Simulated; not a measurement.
# CrFe, PBE: a self-consistent calculation at fixed positions

Program: an electronic-structure code (development build), plane waves with its own PAW datasets. The cell is a known structure type with other elements put in, at an estimated volume. It was generated, and needn't be a real material.

## Input

Lengths are in Å, energies in eV and positions fractional. Keys for the starting density, mixing and convergence are left out.

```yaml
crystal:
  lattice:
    - [2.79115422, 0.0, 0.0]
    - [0.0, 2.79115422, 0.0]
    - [0.0, 0.0, 2.79115422]
  atoms:
    - { symbol: Cr, position: [0.0, 0.0, 0.0], spin: 2.53, spin_axis: [0.0, 0.0, 1.0] }
    - { symbol: Fe, position: [0.5, 0.5, 0.5], spin: 3.37, spin_axis: [0.86603, 0.0, -0.5] }
kpoints:
  mp_grid: { grid: [6, 6, 6], shift: [0.0, 0.0, 0.0] }
magnetization:
  noncollinear: true
  spin_orbit: false
scf:
  occupations: { method: methfessel_paxton, width: 0.0466 }
hamiltonian:
  pseudopotentials: { kind: paw }
  xc: pbe
basis:
  ecutwfc: 420
```

## Result

The moments were held by a constraint that the input above leaves out: spin_locking {"lock_directions": true}.

- Free energy: -7857.8108 eV per cell, -3928.9054 eV per atom (its zero depends on the PAW datasets)
- Energy extrapolated to zero smearing: -7857.8109 eV per cell
- Valence electrons: 30
- k-points at the start of the run: 20
- Spin: spinor wavefunctions
- Total spin moment of the cell: about (1.2, 0.0, -0.7) μB

Electrons near each atom are the smooth valence density's integral over a sphere (radii in Å: Cr 1.40, Fe 1.40). The spheres may overlap, only waves up to 11 Å⁻¹ are summed, and the values aren't ionic charges. The spin moments are the program's own, under a smooth weight round each atom that overlaps its neighbours', so an atom can show some of a neighbour's spin and they needn't add up to the total.

| Atom | Electrons | Spin moment (x, y, z), μB |
|---|---|---|
| Cr 1 | 14.03 | 0.03, 0.00, -0.01 |
| Fe 2 | 16.36 | 1.18, 0.00, -0.68 |

Long-wave Fourier components of the smooth valence density, as the integral over the cell of the density times exp(-iG·r), in electrons:

| h k l | d, Å | Re | Im |
|---|---|---|---|
| 0 0 1 | 2.791 | -2.04 | 0.00 |
| 0 1 0 | 2.791 | -2.04 | 0.00 |
| 1 0 0 | 2.791 | -2.04 | 0.00 |
| 0 1 1 | 1.974 | 14.7 | 0.00 |
| 0 1 -1 | 1.974 | 14.7 | 0.00 |
| 1 0 1 | 1.974 | 14.7 | 0.00 |
| 1 0 -1 | 1.974 | 14.7 | 0.00 |
| 1 1 0 | 1.974 | 14.7 | 0.00 |
| 1 -1 0 | 1.974 | 14.7 | 0.00 |
| 1 1 1 | 1.611 | -1.54 | 0.00 |
| 1 1 -1 | 1.611 | -1.54 | 0.00 |
| 1 -1 1 | 1.611 | -1.54 | 0.00 |
| 1 -1 -1 | 1.611 | -1.54 | 0.00 |
| 0 0 2 | 1.396 | 9.14 | 0.00 |
